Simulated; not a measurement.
# WRb2F6, PBE: a self-consistent calculation at fixed positions

Program: an electronic-structure code (development build), plane waves with its own PAW datasets. The cell is a known structure type with other elements put in, then strained and with its atoms displaced. It was generated, and needn't be a real material.

## Input

Lengths are in Å, energies in eV and positions fractional. Keys for the starting density, mixing and convergence are left out.

```yaml
crystal:
  lattice:
    - [0.004652, 4.136832, 4.314438]
    - [4.3615, 0.000888, 4.318202]
    - [4.376062, 4.155158, -0.013674]
  atoms:
    - { symbol: W, position: [0.000591, 0.993288, 0.993563] }
    - { symbol: Rb, position: [0.291508, 0.261857, 0.18871] }
    - { symbol: Rb, position: [0.752761, 0.762942, 0.714547] }
    - { symbol: F, position: [0.220935, 0.804442, 0.793313] }
    - { symbol: F, position: [0.732614, 0.253932, 0.743987] }
    - { symbol: F, position: [0.761195, 0.268168, 0.223968] }
    - { symbol: F, position: [0.186417, 0.751107, 0.291036] }
    - { symbol: F, position: [0.767437, 0.747879, 0.224974] }
    - { symbol: F, position: [0.209994, 0.201521, 0.765767] }
kpoints:
  mp_grid: { grid: [4, 4, 4], shift: [0.0, 0.0, 0.5] }
magnetization:
  spin_polarized: false
scf:
  occupations: { method: fermi_dirac }
  lower_state_search: "off"
hamiltonian:
  pseudopotentials: { kind: paw }
  xc: pbe
basis:
  ecutwfc: 420
```

## Result

- Free energy: -21774.0228 eV per cell, -2419.3359 eV per atom (its zero depends on the PAW datasets)
- Energy extrapolated to zero smearing: -21773.8490 eV per cell
- Valence electrons: 74
- k-points at the start of the run: 32
- Spin: not polarised

Electrons near each atom are the smooth valence density's integral over a sphere (radii in Å: W 1.40, Rb 1.40, F 0.96). The spheres may overlap, only waves up to 11 Å⁻¹ are summed, and the values aren't ionic charges.

| Atom | Electrons |
|---|---|
| W 1 | 13.48 |
| Rb 2 | 7.47 |
| Rb 3 | 7.47 |
| F 4 | 6.91 |
| F 5 | 6.67 |
| F 6 | 6.66 |
| F 7 | 6.70 |
| F 8 | 6.69 |
| F 9 | 6.82 |

Long-wave Fourier components of the smooth valence density, as its integral over the cell times exp(-iG·r), in electrons:

| h k l | d, Å | Re | Im |
|---|---|---|---|
| 0 0 1 | 4.955 | 14.0 | 0.64 |
| 1 1 1 | 4.933 | 15.9 | 0.87 |
| 0 1 0 | 4.932 | 13.5 | 0.30 |
| 1 0 0 | 4.926 | 14.6 | 1.18 |
| 0 1 1 | 4.366 | 11.6 | 2.23 |
| 1 1 0 | 4.323 | 11.2 | 1.00 |
| 1 0 1 | 4.146 | 10.5 | -2.07 |
| 1 0 -1 | 3.076 | 4.12 | -1.69 |
| 1 2 1 | 3.069 | 7.95 | 2.60 |
| 1 1 2 | 3.013 | 4.99 | 9.78 |
| 1 -1 0 | 3.000 | 5.72 | -7.71 |
| 0 1 -1 | 2.998 | 4.47 | -7.40 |
| 2 1 1 | 2.986 | 6.40 | -9.09 |
| 0 1 2 | 2.624 | -1.45 | 2.89 |

This state isn't known to be the ground state.
